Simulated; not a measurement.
# Zr2O2Ge2, r2SCAN: a self-consistent calculation at fixed positions

Program: an electronic-structure code (development build), plane waves with its own PAW datasets. The cell is a known structure type with other elements put in, at an estimated volume. It was generated, and needn't be a real material.

## Input

Lengths are in Å, energies in eV and positions fractional. Keys for the starting density, mixing and convergence are left out.

```yaml
crystal:
  lattice:
    - [3.58597, 0.0, 0.0]
    - [0.0, 3.58597, 0.0]
    - [0.0, 0.0, 8.07862]
  atoms:
    - { symbol: Zr, position: [0.0, 0.5, 0.27] }
    - { symbol: Zr, position: [0.5, 0.0, 0.73] }
    - { symbol: O, position: [0.0, 0.5, 0.625] }
    - { symbol: O, position: [0.5, 0.0, 0.375] }
    - { symbol: Ge, position: [0.0, 0.0, 0.0] }
    - { symbol: Ge, position: [0.5, 0.5, 0.0] }
kpoints:
  mp_grid: { grid: [5, 5, 3], shift: [0.0, 0.0, 0.5] }
magnetization:
  spin_polarized: false
scf:
  occupations: { method: fermi_dirac, width: 0.098 }
  lower_state_search: "off"
hamiltonian:
  pseudopotentials: { kind: paw }
  xc: r2scan
basis:
  ecutwfc: 500
```

## Result

- Free energy: -18135.5098 eV per cell, -3022.5850 eV per atom (its zero depends on the PAW datasets)
- Energy extrapolated to zero smearing: -18135.4819 eV per cell
- Valence electrons: 64
- k-points at the start of the run: 12
- Spin: not polarised

Electrons near each atom are the smooth valence density's integral over a sphere (radii in Å: Zr 1.40, O 0.95, Ge 1.40). The spheres may overlap, only waves up to 11 Å⁻¹ are summed, and the values aren't ionic charges.

| Atom | Electrons |
|---|---|
| Zr 1 | 9.63 |
| Zr 2 | 9.63 |
| O 3 | 5.47 |
| O 4 | 5.47 |
| Ge 5 | 13.39 |
| Ge 6 | 13.39 |

Long-wave Fourier components of the smooth valence density, as its integral over the cell times exp(-iG·r), in electrons:

| h k l | d, Å | Re | Im |
|---|---|---|---|
| 0 0 1 | 8.079 | 15.5 | 0.00 |
| 0 0 2 | 4.039 | 7.47 | 0.00 |
| 0 1 1 | 3.278 | 0.00 | 5.95 |
| 0 1 -1 | 3.278 | 0.00 | -5.95 |
| 1 0 1 | 3.278 | 0.00 | -5.95 |
| 1 0 -1 | 3.278 | 0.00 | 5.95 |
| 0 0 3 | 2.693 | 27.2 | 0.00 |
| 0 1 2 | 2.682 | 0.00 | 5.95 |
| 0 1 -2 | 2.682 | 0.00 | -5.95 |
| 1 0 2 | 2.682 | 0.00 | -5.95 |
| 1 0 -2 | 2.682 | 0.00 | 5.95 |
| 1 1 0 | 2.536 | 0.25 | 0.00 |
| 1 -1 0 | 2.536 | 0.25 | 0.00 |
| 1 1 1 | 2.419 | 23.3 | 0.00 |

This state isn't known to be the ground state.
